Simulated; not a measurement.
# Ge4Zr2, HSE06: a self-consistent calculation at fixed positions

Program: an electronic-structure code (development build), plane waves with its own PAW datasets. The cell is strained, with displaced atoms. It was generated, and needn't be a real material.

## Input

Lengths are in Å, energies in eV and positions fractional. Keys for the starting density, mixing and convergence are left out.

```yaml
crystal:
  lattice:
    - [3.658102, -0.025497, 0.02897]
    - [1.879432, -7.307139, 0.001995]
    - [-0.02875, -0.006273, -3.654699]
  atoms:
    - { symbol: Ge, position: [0.727563, 0.523728, 0.749982] }
    - { symbol: Ge, position: [0.309098, 0.500045, 0.269104] }
    - { symbol: Zr, position: [0.167055, 0.761517, 0.781637] }
    - { symbol: Zr, position: [0.912664, 0.215008, 0.238126] }
    - { symbol: Ge, position: [0.410476, 0.078007, 0.757342] }
    - { symbol: Ge, position: [0.57875, 0.888447, 0.278306] }
kpoints:
  mp_grid: { grid: [4, 2, 3], shift: [0, 0, 0] }
magnetization:
  spin_polarized: false
scf:
  occupations: { method: fermi_dirac }
hamiltonian:
  pseudopotentials: { kind: paw }
  xc: hse06
basis:
  ecutwfc: 420
```

## Result

The hybrid ran on the mesh above. Its free energy and density were then corrected to a 5×3×5 mesh, by adding the change that a PBE run showed between the two meshes.

- Free energy: -25556.9773 eV per cell, -4259.4962 eV per atom (its zero depends on the PAW datasets)
- Valence electrons: 80
- k-points at the start of the run: 14
- Spin: not polarised

Electrons near each atom are the smooth valence density's integral over a sphere (radii in Å: Ge 1.40, Zr 1.40). The spheres may overlap, only waves up to 11 Å⁻¹ are summed, and the values aren't ionic charges.

| Atom | Electrons |
|---|---|
| Ge 1 | 13.54 |
| Ge 2 | 13.45 |
| Zr 3 | 10.55 |
| Zr 4 | 10.17 |
| Ge 5 | 13.56 |
| Ge 6 | 13.49 |

Long-wave Fourier components of the smooth valence density, as its integral over the cell times exp(-iG·r), in electrons:

| h k l | d, Å | Re | Im |
|---|---|---|---|
| 0 1 0 | 7.294 | -1.46 | 4.43 |
| 0 0 1 | 3.654 | -0.68 | 0.20 |
| 0 2 0 | 3.647 | 14.8 | -3.55 |
| 1 1 0 | 3.559 | -5.77 | -5.66 |
| 1 0 0 | 3.536 | -14.1 | -2.57 |
| 0 1 1 | 3.272 | -2.52 | -0.17 |
| 0 1 -1 | 3.263 | 3.40 | -0.96 |
| 1 2 0 | 2.943 | -22.0 | -2.53 |
| 1 -1 0 | 2.904 | -8.55 | 2.51 |
| 0 2 1 | 2.586 | 13.5 | 0.84 |
| 0 2 -1 | 2.577 | -18.2 | -4.69 |
| 1 1 -1 | 2.568 | -8.52 | 2.04 |
| 1 0 -1 | 2.562 | 3.64 | -1.03 |
| 1 1 1 | 2.531 | 12.2 | -3.10 |

This state isn't known to be the ground state.
